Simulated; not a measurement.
# Cr2F8Sr2Se, a composed functional: a self-consistent calculation at fixed positions

Program: an electronic-structure code (development build), plane waves with its own PAW datasets. The cell is a crystal's, with a point defect. It was generated, and needn't be a real material.

## Input

Lengths are in Å, energies in eV and positions fractional. Keys for the starting density, mixing and convergence are left out.

```yaml
crystal:
  lattice:
    - [-0.079602, 6.133885, 0.00551]
    - [6.105658, -0.079602, 0.001435]
    - [3.011647, 3.021838, -5.869177]
  atoms:
    - { symbol: Cr, position: [0.991384, 0.994649, 0.991811] }
    - { symbol: Cr, position: [0.50877, 0.496579, 0.004715] }
    - { symbol: F, position: [0.442302, 0.455526, 0.747697] }
    - { symbol: F, position: [0.559564, 0.200259, 0.244278] }
    - { symbol: F, position: [0.823788, 0.823215, 0.735399] }
    - { symbol: F, position: [0.202056, 0.557104, 0.247118] }
    - { symbol: F, position: [0.949095, 0.305013, 0.755722] }
    - { symbol: F, position: [0.067204, 0.067143, 0.246472] }
    - { symbol: F, position: [0.30237, 0.934162, 0.752812] }
    - { symbol: F, position: [0.689845, 0.697901, 0.248313] }
    - { symbol: Sr, position: [0.745513, 0.25554, 0.498699] }
    - { symbol: Sr, position: [0.259037, 0.747448, 0.502972] }
    - { symbol: Se, position: [0.173402, 0.193554, 0.604575] }
kpoints:
  mp_grid: { grid: [4, 4, 3], shift: [0.5, 0.5, 0.0] }
magnetization:
  spin_polarized: false
scf:
  occupations: { method: gaussian, width: 0.0857 }
  lower_state_search: "off"
hamiltonian:
  pseudopotentials: { kind: paw }
  xc: { exchange: pbe, correlation: none }
basis:
  ecutwfc: 420
```

## Result

- Free energy: -25506.9178 eV per cell, -1962.0706 eV per atom (its zero depends on the PAW datasets)
- Energy extrapolated to zero smearing: -25506.8650 eV per cell
- Valence electrons: 120
- k-points at the start of the run: 24
- Spin: not polarised

Electrons near each atom are the smooth valence density's integral over a sphere (radii in Å: Cr 1.40, F 0.96, Sr 1.40, Se 1.40). The spheres may overlap, only waves up to 11 Å⁻¹ are summed, and the values aren't ionic charges.

| Atom | Electrons |
|---|---|
| Cr 1 | 13.19 |
| Cr 2 | 12.84 |
| F 3 | 6.66 |
| F 4 | 6.68 |
| F 5 | 6.66 |
| F 6 | 6.67 |
| F 7 | 6.83 |
| F 8 | 6.64 |
| F 9 | 6.75 |
| F 10 | 6.67 |
| Sr 11 | 7.95 |
| Sr 12 | 7.97 |
| Se 13 | 16.02 |

Long-wave Fourier components of the smooth valence density, as its integral over the cell times exp(-iG·r), in electrons:

| h k l | d, Å | Re | Im |
|---|---|---|---|
| 0 0 1 | 5.873 | -1.83 | 8.80 |
| 1 0 0 | 5.440 | 6.09 | -12.1 |
| 1 0 1 | 5.432 | 3.32 | 16.8 |
| 0 1 0 | 5.417 | 4.65 | -12.7 |
| 0 1 1 | 5.415 | 3.20 | 14.1 |
| 1 -1 0 | 4.384 | 32.0 | 2.31 |
| 1 1 1 | 4.271 | 29.5 | 4.28 |
| 1 -1 -1 | 3.514 | 22.1 | -9.13 |
| 1 -1 1 | 3.511 | 19.6 | 5.48 |
| 1 1 0 | 3.457 | 24.8 | -8.22 |
| 1 1 2 | 3.451 | 20.6 | 6.36 |
| 1 0 -1 | 3.303 | -10.3 | 3.38 |
| 1 0 2 | 3.297 | -8.52 | -3.76 |
| 0 1 -1 | 3.296 | -8.39 | 4.07 |

This state isn't known to be the ground state.
